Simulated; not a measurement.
# Hf4C4, a composed functional: a self-consistent calculation at fixed positions

Program: an electronic-structure code (development build), plane waves with its own PAW datasets. The cell is a known structure type with other elements put in, at an estimated volume, with no exact symmetry. It was generated, and needn't be a real material.

## Input

Lengths are in Å, energies in eV and positions fractional. Keys for the starting density, mixing and convergence are left out.

```yaml
crystal:
  lattice:
    - [-2.19401475, -0.06242613, 2.18990892]
    - [2.16177648, -4.52823798, 2.28252191]
    - [2.22087067, 4.46247991, 2.09191259]
  atoms:
    - { symbol: Hf, position: [0.003602, 0.010174, 0.022084] }
    - { symbol: Hf, position: [0.980159, 0.479378, 0.479338] }
    - { symbol: Hf, position: [0.548453, 0.000601, 0.493938] }
    - { symbol: Hf, position: [0.503732, 0.506008, 0.991485] }
    - { symbol: C, position: [0.00271, 0.252166, 0.756759] }
    - { symbol: C, position: [0.997648, 0.754299, 0.269324] }
    - { symbol: C, position: [0.4678, 0.239253, 0.23028] }
    - { symbol: C, position: [0.476778, 0.74528, 0.744243] }
kpoints:
  mp_grid: { grid: [6, 4, 4], shift: [0.0, 0.0, 0.5] }
magnetization:
  spin_polarized: false
scf:
  occupations: { method: fermi_dirac }
  lower_state_search: "off"
hamiltonian:
  pseudopotentials: { kind: paw }
  xc: { exchange: slater, correlation: lyp }
basis:
  ecutwfc: 420
```

## Result

- Free energy: -62483.5479 eV per cell, -7810.4435 eV per atom (its zero depends on the PAW datasets)
- Energy extrapolated to zero smearing: -62483.5274 eV per cell
- Valence electrons: 120
- k-points at the start of the run: 48
- Spin: not polarised

Electrons near each atom are the smooth valence density's integral over a sphere (radii in Å: Hf 1.40, C 1.06). The spheres may overlap, only waves up to 11 Å⁻¹ are summed, and the values aren't ionic charges.

| Atom | Electrons |
|---|---|
| Hf 1 | 24.92 |
| Hf 2 | 24.80 |
| Hf 3 | 24.88 |
| Hf 4 | 24.78 |
| C 5 | 4.08 |
| C 6 | 4.15 |
| C 7 | 4.27 |
| C 8 | 3.96 |

Long-wave Fourier components of the smooth valence density, as its integral over the cell times exp(-iG·r), in electrons:

| h k l | d, Å | Re | Im |
|---|---|---|---|
| 0 1 0 | 5.149 | 0.35 | -3.55 |
| 0 0 1 | 5.048 | -0.01 | -5.56 |
| 0 1 -1 | 4.492 | 0.06 | 3.85 |
| 1 0 0 | 3.098 | 0.77 | 6.72 |
| 0 1 1 | 3.096 | -0.92 | -1.10 |
| 0 2 -1 | 2.718 | 0.11 | -3.34 |
| 1 1 0 | 2.679 | 0.92 | -1.54 |
| 0 1 -2 | 2.674 | 0.54 | 6.61 |
| 1 0 -1 | 2.670 | -1.29 | -2.28 |
| 1 -1 0 | 2.631 | 0.86 | 5.63 |
| 1 0 1 | 2.612 | -0.65 | -11.2 |
| 1 1 -1 | 2.599 | 53.6 | -5.23 |
| 0 2 0 | 2.574 | 53.6 | 0.48 |
| 0 0 2 | 2.524 | 52.4 | 2.56 |

This state isn't known to be the ground state.
